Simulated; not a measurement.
# O4I2Bi2Ba2, a composed functional: a self-consistent calculation at fixed positions

Program: an electronic-structure code (development build), plane waves with its own PAW datasets. The cell matches entry 1533337 of the Crystallography Open Database, at 0.972 times its volume per atom.

## Input

Lengths are in Å, energies in eV and positions fractional. Keys for the starting density, mixing and convergence are left out.

```yaml
crystal:
  lattice:
    - [5.991735, 0.0, 0.0]
    - [2.995868, -6.944597, 0.0]
    - [0.0, 0.0, -5.765901]
  atoms:
    - { symbol: O, position: [0.251, 0.0, 0.0] }
    - { symbol: O, position: [0.749, 0.0, 0.5] }
    - { symbol: O, position: [0.749, 0.0, 0.0] }
    - { symbol: O, position: [0.251, 0.0, 0.5] }
    - { symbol: I, position: [0.748, 0.504, 0.75] }
    - { symbol: I, position: [0.252, 0.496, 0.25] }
    - { symbol: Bi, position: [0.0689, 0.8622, 0.75] }
    - { symbol: Bi, position: [0.9311, 0.1378, 0.25] }
    - { symbol: Ba, position: [0.3971, 0.2058, 0.75] }
    - { symbol: Ba, position: [0.6029, 0.7942, 0.25] }
kpoints:
  mp_grid: { grid: [3, 3, 3], shift: [0.0, 0.0, 0.0] }
magnetization:
  spin_polarized: false
scf:
  occupations: { method: fermi_dirac }
  lower_state_search: "off"
hamiltonian:
  pseudopotentials: { kind: paw }
  xc: { exchange: r2scan, correlation: pbesol }
basis:
  ecutwfc: 500
```

## Result

- Free energy: -54165.6186 eV per cell, -5416.5619 eV per atom (its zero depends on the PAW datasets)
- Energy extrapolated to zero smearing: -54165.6186 eV per cell
- Valence electrons: 108
- k-points at the start of the run: 8
- Spin: not polarised

Electrons near each atom are the smooth valence density's integral over a sphere (radii in Å: O 0.95, I 1.40, Bi 1.40, Ba 1.40). The spheres may overlap, only waves up to 11 Å⁻¹ are summed, and the values aren't ionic charges.

| Atom | Electrons |
|---|---|
| O 1 | 5.69 |
| O 2 | 5.69 |
| O 3 | 5.69 |
| O 4 | 5.69 |
| I 5 | 15.17 |
| I 6 | 15.17 |
| Bi 7 | 12.63 |
| Bi 8 | 12.63 |
| Ba 9 | 7.45 |
| Ba 10 | 7.45 |

Long-wave Fourier components of the smooth valence density, as the integral over the cell of the density times exp(-iG·r), in electrons:

| h k l | d, Å | Re | Im |
|---|---|---|---|
| 0 1 0 | 6.945 | 13.6 | 0.00 |
| 1 0 0 | 5.502 | 9.87 | 0.00 |
| 1 1 0 | 5.502 | 9.87 | 0.00 |
| 0 1 1 | 4.436 | -5.65 | 0.00 |
| 0 1 -1 | 4.436 | 5.65 | 0.00 |
| 1 0 1 | 3.980 | -10.2 | 0.00 |
| 1 0 -1 | 3.980 | 10.2 | 0.00 |
| 1 1 1 | 3.980 | 10.2 | 0.00 |
| 1 1 -1 | 3.980 | -10.2 | 0.00 |
| 1 -1 0 | 3.663 | 9.04 | 0.00 |
| 1 2 0 | 3.663 | 9.04 | 0.00 |
| 0 2 0 | 3.472 | 32.1 | 0.00 |
| 1 2 1 | 3.092 | -43.3 | 0.00 |
| 1 2 -1 | 3.092 | 43.3 | 0.00 |

This state isn't known to be the ground state.
